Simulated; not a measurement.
# Se4CdIn2, CAM-B3LYP: a self-consistent calculation at fixed positions

Program: an electronic-structure code (development build), plane waves with its own PAW datasets. The cell is a known structure type with other elements put in, at an estimated volume, with no exact symmetry. It was generated, and needn't be a real material.

## Input

Lengths are in Å, energies in eV and positions fractional. Keys for the starting density, mixing and convergence are left out.

```yaml
crystal:
  lattice:
    - [0.02984123, 5.62657164, 0.01177408]
    - [5.84108128, 0.02984123, 0.06856087]
    - [2.86528278, 2.81615428, -5.86445815]
  atoms:
    - { symbol: Se, position: [0.349169, 0.393465, 0.724797] }
    - { symbol: Se, position: [0.62569, 0.101661, 0.242825] }
    - { symbol: Se, position: [0.918424, 0.865289, 0.729878] }
    - { symbol: Se, position: [0.128987, 0.640441, 0.257479] }
    - { symbol: Cd, position: [0.998752, 0.011498, 0.007994] }
    - { symbol: In, position: [0.754148, 0.262514, 0.503306] }
    - { symbol: In, position: [0.506749, 0.481067, 0.998892] }
kpoints:
  mp_grid: { grid: [3, 2, 2], shift: [0, 0, 0] }
magnetization:
  spin_polarized: false
scf:
  occupations: { method: fermi_dirac }
hamiltonian:
  pseudopotentials: { kind: paw }
  xc: cam_b3lyp
basis:
  ecutwfc: 420
```

## Result

The hybrid ran on the mesh above. Its free energy and density were then corrected to a 4×4×3 mesh, by adding the change that a BLYP run showed between the two meshes.

- Free energy: -41442.5462 eV per cell, -5920.3637 eV per atom (its zero depends on the PAW datasets)
- Valence electrons: 110
- k-points at the start of the run: 8
- Spin: not polarised

Electrons near each atom are the smooth valence density's integral over a sphere (radii in Å: Se 1.40, Cd 1.40, In 1.40). The spheres may overlap, only waves up to 11 Å⁻¹ are summed, and the values aren't ionic charges.

| Atom | Electrons |
|---|---|
| Se 1 | 15.15 |
| Se 2 | 15.26 |
| Se 3 | 15.05 |
| Se 4 | 15.15 |
| Cd 5 | 19.04 |
| In 6 | 11.48 |
| In 7 | 11.45 |

Long-wave Fourier components of the smooth valence density, as its integral over the cell times exp(-iG·r), in electrons:

| h k l | d, Å | Re | Im |
|---|---|---|---|
| 0 0 1 | 5.903 | 13.6 | -0.84 |
| 0 1 0 | 5.284 | 6.65 | -8.57 |
| 0 1 1 | 5.186 | 9.83 | 2.14 |
| 1 0 0 | 5.087 | 10.8 | 6.19 |
| 1 0 1 | 5.071 | 9.27 | -4.57 |
| 1 1 1 | 4.073 | 15.5 | -1.14 |
| 1 -1 0 | 4.031 | 14.4 | -0.38 |
| 1 1 0 | 3.383 | 32.6 | 45.4 |
| 1 -1 1 | 3.350 | 29.1 | 44.9 |
| 1 1 2 | 3.322 | 35.2 | -48.0 |
| 1 -1 -1 | 3.308 | 25.7 | -43.9 |
| 0 1 -1 | 3.300 | 7.42 | 9.28 |
| 1 0 -1 | 3.231 | 1.72 | -8.53 |
| 0 1 2 | 3.228 | 2.78 | -15.4 |

This state isn't known to be the ground state.
